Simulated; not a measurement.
# Tl3Pd3Gd2, r2SCAN: a self-consistent calculation at fixed positions

Program: an electronic-structure code (development build), plane waves with its own PAW datasets. The cell is a crystal's, with a point defect. It was generated, and needn't be a real material.

## Input

Lengths are in Å, energies in eV and positions fractional. Keys for the starting density, mixing and convergence are left out.

```yaml
crystal:
  lattice:
    - [3.749905, 6.774133, 0.025131]
    - [-3.81036, 6.809037, 0.065424]
    - [-0.019752, 0.025629, 3.86956]
  atoms:
    - { symbol: Tl, position: [0.26277, 0.756072, 0.983864] }
    - { symbol: Tl, position: [0.776784, 0.982984, 0.001486] }
    - { symbol: Tl, position: [0.056357, 0.228224, 0.993124] }
    - { symbol: Pd, position: [0.990646, 0.047832, 0.555087] }
    - { symbol: Pd, position: [0.373149, 0.328586, 0.031487] }
    - { symbol: Pd, position: [0.676022, 0.650326, 0.027196] }
    - { symbol: Gd, position: [0.579845, 0.412825, 0.538988] }
    - { symbol: Gd, position: [0.380173, 0.001768, 0.511723] }
kpoints:
  mp_grid: { grid: [3, 3, 5], shift: [0.5, 0.0, 0.0] }
magnetization:
  spin_polarized: false
scf:
  occupations: { method: fermi_dirac }
  lower_state_search: standard
hamiltonian:
  pseudopotentials: { kind: paw }
  xc: r2scan
basis:
  ecutwfc: 500
```

## Result

- Free energy: -74011.1914 eV per cell, -9251.3989 eV per atom (its zero depends on the PAW datasets)
- Energy extrapolated to zero smearing: -74011.0276 eV per cell
- Valence electrons: 129
- k-points at the start of the run: 23
- Spin: not polarised

Electrons near each atom are the smooth valence density's integral over a sphere (radii in Å: Tl 1.40, Pd 1.40, Gd 1.40). The spheres may overlap, only waves up to 11 Å⁻¹ are summed, and the values aren't ionic charges.

| Atom | Electrons |
|---|---|
| Tl 1 | 11.47 |
| Tl 2 | 11.37 |
| Tl 3 | 11.57 |
| Pd 4 | 17.63 |
| Pd 5 | 17.32 |
| Pd 6 | 17.22 |
| Gd 7 | 15.91 |
| Gd 8 | 15.93 |

Long-wave Fourier components of the smooth valence density, as its integral over the cell times exp(-iG·r), in electrons:

| h k l | d, Å | Re | Im |
|---|---|---|---|
| 1 1 0 | 6.791 | 17.0 | -13.9 |
| 0 1 0 | 6.631 | 13.6 | -13.0 |
| 1 0 0 | 6.580 | -16.1 | -3.34 |
| 1 2 0 | 3.900 | 11.4 | -5.30 |
| 0 0 1 | 3.869 | 15.3 | 4.82 |
| 2 1 0 | 3.869 | 14.2 | -4.61 |
| 1 -1 0 | 3.780 | 34.3 | -4.48 |
| 2 2 0 | 3.396 | -1.38 | 12.2 |
| 1 1 1 | 3.381 | -14.9 | 19.1 |
| 0 1 1 | 3.365 | -15.7 | 14.6 |
| 1 1 -1 | 3.343 | -19.7 | 1.31 |
| 1 0 -1 | 3.339 | -0.52 | -2.93 |
| 1 0 1 | 3.332 | -0.32 | 5.51 |
| 0 1 -1 | 3.320 | -19.2 | 4.40 |

This state isn't known to be the ground state.
